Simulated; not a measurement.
# Si8Lu4Pt8, r2SCAN: a self-consistent calculation at fixed positions

Program: an electronic-structure code (development build), plane waves with its own PAW datasets. The cell is strained, with displaced atoms. It was generated, and needn't be a real material.

## Input

Lengths are in Å, energies in eV and positions fractional. Keys for the starting density, mixing and convergence are left out.

```yaml
crystal:
  lattice:
    - [2.130173, 6.348537, 5.11078]
    - [6.331456, -2.114055, 5.132491]
    - [2.119566, 2.138283, -5.133732]
  atoms:
    - { symbol: Si, position: [0.192082, 0.116451, 0.560139] }
    - { symbol: Si, position: [0.180267, 0.594852, 0.041932] }
    - { symbol: Si, position: [0.645287, 0.354696, 0.265054] }
    - { symbol: Si, position: [0.650867, 0.854327, 0.749001] }
    - { symbol: Si, position: [0.323458, 0.164577, 0.212614] }
    - { symbol: Si, position: [0.323819, 0.666138, 0.687832] }
    - { symbol: Si, position: [0.832631, 0.429126, 0.006471] }
    - { symbol: Si, position: [0.832705, 0.912343, 0.460103] }
    - { symbol: Lu, position: [0.028466, 0.968553, 0.012393] }
    - { symbol: Lu, position: [0.967042, 0.511099, 0.515434] }
    - { symbol: Lu, position: [0.501984, 0.249421, 0.684942] }
    - { symbol: Lu, position: [0.517501, 0.759386, 0.185872] }
    - { symbol: Pt, position: [0.413202, 0.421727, 0.321476] }
    - { symbol: Pt, position: [0.353472, 0.914377, 0.777835] }
    - { symbol: Pt, position: [0.860569, 0.192567, 0.558777] }
    - { symbol: Pt, position: [0.882312, 0.657488, 0.064701] }
    - { symbol: Pt, position: [0.142105, 0.340837, 0.977718] }
    - { symbol: Pt, position: [0.170012, 0.782658, 0.451878] }
    - { symbol: Pt, position: [0.657926, 0.02139, 0.137338] }
    - { symbol: Pt, position: [0.622771, 0.592753, 0.737695] }
kpoints:
  mp_grid: { grid: [3, 3, 3], shift: [0.5, 0.5, 0.0] }
magnetization:
  spin_polarized: false
scf:
  occupations: { method: fermi_dirac }
  lower_state_search: "off"
hamiltonian:
  pseudopotentials: { kind: paw }
  xc: r2scan
basis:
  ecutwfc: 500
```

## Result

- Free energy: -164391.4618 eV per cell, -8219.5731 eV per atom (its zero depends on the PAW datasets)
- Energy extrapolated to zero smearing: -164391.3189 eV per cell
- Valence electrons: 276
- k-points at the start of the run: 14
- Spin: not polarised

Electrons near each atom are the smooth valence density's integral over a sphere (radii in Å: Si 1.40, Lu 1.40, Pt 1.40). The spheres may overlap, only waves up to 11 Å⁻¹ are summed, and the values aren't ionic charges.

| Atom | Electrons |
|---|---|
| Si 1 | 3.44 |
| Si 2 | 3.97 |
| Si 3 | 4.74 |
| Si 4 | 3.93 |
| Si 5 | 3.59 |
| Si 6 | 5.17 |
| Si 7 | 4.28 |
| Si 8 | 3.60 |
| Lu 9 | 22.64 |
| Lu 10 | 22.68 |
| Lu 11 | 22.72 |
| Lu 12 | 22.83 |
| Pt 13 | 17.68 |
| Pt 14 | 17.62 |
| Pt 15 | 17.10 |
| Pt 16 | 17.54 |
| Pt 17 | 17.41 |
| Pt 18 | 17.53 |
| Pt 19 | 17.26 |
| Pt 20 | 17.40 |

Long-wave Fourier components of the smooth valence density, as its integral over the cell times exp(-iG·r), in electrons:

| h k l | d, Å | Re | Im |
|---|---|---|---|
| 1 0 0 | 7.818 | -5.72 | 2.70 |
| 0 1 0 | 7.424 | -5.92 | 14.2 |
| 1 1 0 | 6.622 | -2.40 | -3.76 |
| 0 0 1 | 5.575 | 4.56 | 1.75 |
| 0 1 -1 | 5.335 | 5.53 | 19.1 |
| 1 1 -1 | 5.128 | -41.8 | -13.3 |
| 1 -1 0 | 4.652 | -5.24 | -7.19 |
| 1 0 -1 | 4.624 | 0.57 | 4.25 |
| 1 0 1 | 4.459 | 6.87 | -2.42 |
| 2 1 0 | 4.076 | -4.18 | -13.8 |
| 1 -1 1 | 3.924 | 70.7 | 7.33 |
| 2 0 0 | 3.909 | 53.2 | -2.52 |
| 0 1 1 | 3.907 | 53.2 | 18.3 |
| 1 2 0 | 3.906 | 82.9 | 1.24 |

This state isn't known to be the ground state.
